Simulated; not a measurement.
# Rh5B4Eu2, PBEsol: a self-consistent calculation at fixed positions

Program: an electronic-structure code (development build), plane waves with its own PAW datasets. The cell is a slab in vacuum. It was generated, and needn't be a real material.

## Input

Lengths are in Å, energies in eV and positions fractional. Keys for the starting density, mixing and convergence are left out.

```yaml
crystal:
  lattice:
    - [5.499868, 0.0, 0.0]
    - [1.52927, -6.097154, 0.0]
    - [0.0, 0.0, 15.258686]
  symmetry: { detect: false, time_reversal: true }
  atoms:
    - { symbol: Rh, position: [0.933705, 0.949944, 0.034414], spin: 1.0 }
    - { symbol: B, position: [0.614575, 0.235705, 0.035044] }
    - { symbol: B, position: [0.156195, 0.124472, 0.129067] }
    - { symbol: B, position: [0.249058, 0.685407, 0.050987] }
    - { symbol: B, position: [0.323816, 0.451372, 0.248884] }
    - { symbol: Rh, position: [0.140344, 0.210841, 0.262301], spin: 1.0 }
    - { symbol: Rh, position: [0.3346, 0.376021, 0.11162], spin: 1.0 }
    - { symbol: Eu, position: [0.676044, 0.033508, 0.229834], spin: 7.0 }
    - { symbol: Eu, position: [0.803819, 0.544402, 0.145809], spin: 7.0 }
    - { symbol: Rh, position: [0.219021, 0.797485, 0.185502], spin: 1.0 }
    - { symbol: Rh, position: [0.450212, 0.960722, 0.04222], spin: 1.0 }
kpoints:
  mp_grid: { grid: [4, 3, 1], shift: [0.5, 0.5, 0.0] }
magnetization:
  spin_polarized: true
scf:
  occupations: { method: fermi_dirac }
  lower_state_search: standard
hamiltonian:
  pseudopotentials: { kind: paw }
  xc: pbesol
basis:
  ecutwfc: 420
```

## Result

- Free energy: -49629.6591 eV per cell, -4511.7872 eV per atom (its zero depends on the PAW datasets)
- Energy extrapolated to zero smearing: -49629.4781 eV per cell
- Valence electrons: 131
- k-points at the start of the run: 6
- Spin: collinear
- Total spin moment of the cell: about 13.9 μB

Electrons near each atom are the smooth valence density's integral over a sphere (radii in Å: Rh 1.40, B 1.15, Eu 1.40). The spheres may overlap, only waves up to 11 Å⁻¹ are summed, and the values aren't ionic charges. The spin moments are the program's own, from other spheres that don't overlap.

| Atom | Electrons | Spin moment, μB |
|---|---|---|
| Rh 1 | 16.29 | -0.02 |
| B 2 | 2.77 | 0.01 |
| B 3 | 3.00 | 0.00 |
| B 4 | 2.78 | 0.00 |
| B 5 | 2.67 | 0.01 |
| Rh 6 | 16.42 | 0.01 |
| Rh 7 | 16.83 | 0.01 |
| Eu 8 | 14.83 | 6.65 |
| Eu 9 | 14.82 | 6.60 |
| Rh 10 | 16.38 | -0.05 |
| Rh 11 | 16.37 | -0.03 |

Long-wave Fourier components of the smooth valence density, as its integral over the cell times exp(-iG·r), in electrons:

| h k l | d, Å | Re | Im |
|---|---|---|---|
| 0 0 1 | 15.259 | 70.2 | -86.6 |
| 0 0 2 | 7.629 | -12.9 | -63.0 |
| 0 1 0 | 6.097 | 25.1 | -4.16 |
| 0 1 1 | 5.662 | 7.43 | -1.93 |
| 0 1 -1 | 5.662 | 22.7 | 16.3 |
| 1 0 0 | 5.335 | 1.14 | -16.4 |
| 0 0 3 | 5.086 | -12.4 | -7.35 |
| 1 0 1 | 5.036 | -17.9 | -8.68 |
| 1 0 -1 | 5.036 | 9.39 | -2.12 |
| 0 1 2 | 4.763 | 15.4 | 14.0 |
| 0 1 -2 | 4.763 | 1.09 | 8.99 |
| 1 1 0 | 4.609 | -6.76 | 7.26 |
| 1 1 1 | 4.412 | 1.45 | 15.1 |
| 1 1 -1 | 4.412 | -1.58 | 1.97 |

This state isn't known to be the ground state.
